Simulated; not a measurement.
# MgPbF5, PBE: a self-consistent calculation at fixed positions

Program: an electronic-structure code (development build), plane waves with its own PAW datasets. The cell is a crystal's, with a point defect. It was generated, and needn't be a real material.

## Input

Lengths are in Å, energies in eV and positions fractional. Keys for the starting density, mixing and convergence are left out.

```yaml
crystal:
  lattice:
    - [2.581626, 4.457509, -0.092702]
    - [-2.55878, 4.444318, -0.023836]
    - [-2.627435, 1.417403, 4.547822]
  atoms:
    - { symbol: Mg, position: [0.982017, 0.019001, 0.008991] }
    - { symbol: Pb, position: [0.536356, 0.994631, 0.484059] }
    - { symbol: F, position: [0.883796, 0.538159, 0.745769] }
    - { symbol: F, position: [0.654146, 0.089624, 0.796816] }
    - { symbol: F, position: [0.799216, 0.131019, 0.263189] }
    - { symbol: F, position: [0.110203, 0.476455, 0.247315] }
    - { symbol: F, position: [0.371098, 0.821422, 0.269587] }
kpoints:
  mp_grid: { grid: [4, 5, 4], shift: [0.5, 0.0, 0.5] }
magnetization:
  spin_polarized: false
scf:
  occupations: { method: fermi_dirac }
  lower_state_search: "off"
hamiltonian:
  pseudopotentials: { kind: paw }
  xc: pbe
basis:
  ecutwfc: 420
```

## Result

- Free energy: -17872.9148 eV per cell, -2553.2735 eV per atom (its zero depends on the PAW datasets)
- Energy extrapolated to zero smearing: -17872.8733 eV per cell
- Valence electrons: 59
- k-points at the start of the run: 40
- Spin: not polarised

Electrons near each atom are the smooth valence density's integral over a sphere (radii in Å: Mg 1.40, Pb 1.40, F 0.96). The spheres may overlap, only waves up to 11 Å⁻¹ are summed, and the values aren't ionic charges.

| Atom | Electrons |
|---|---|
| Mg 1 | 10.21 |
| Pb 2 | 12.71 |
| F 3 | 6.85 |
| F 4 | 6.78 |
| F 5 | 6.79 |
| F 6 | 6.73 |
| F 7 | 6.75 |

Long-wave Fourier components of the smooth valence density, as its integral over the cell times exp(-iG·r), in electrons:

| h k l | d, Å | Re | Im |
|---|---|---|---|
| 0 0 1 | 4.530 | -1.43 | -8.16 |
| 1 1 0 | 4.262 | -4.82 | 5.20 |
| 0 1 1 | 4.234 | 1.05 | -5.79 |
| 1 0 0 | 4.192 | 1.98 | 9.82 |
| 1 0 -1 | 3.792 | 26.8 | 1.04 |
| 0 1 0 | 3.701 | 16.4 | -2.31 |
| 1 1 1 | 3.679 | 12.6 | -6.88 |
| 1 1 -1 | 2.735 | 15.2 | 7.41 |
| 0 1 2 | 2.712 | 15.1 | 5.04 |
| 1 0 1 | 2.656 | 3.01 | -0.23 |
| 2 1 0 | 2.574 | -0.27 | 2.21 |
| 1 -1 -1 | 2.570 | -0.02 | -3.35 |
| 1 2 1 | 2.564 | 2.89 | -7.14 |
| 1 0 -2 | 2.359 | -0.06 | 1.58 |

This state isn't known to be the ground state.
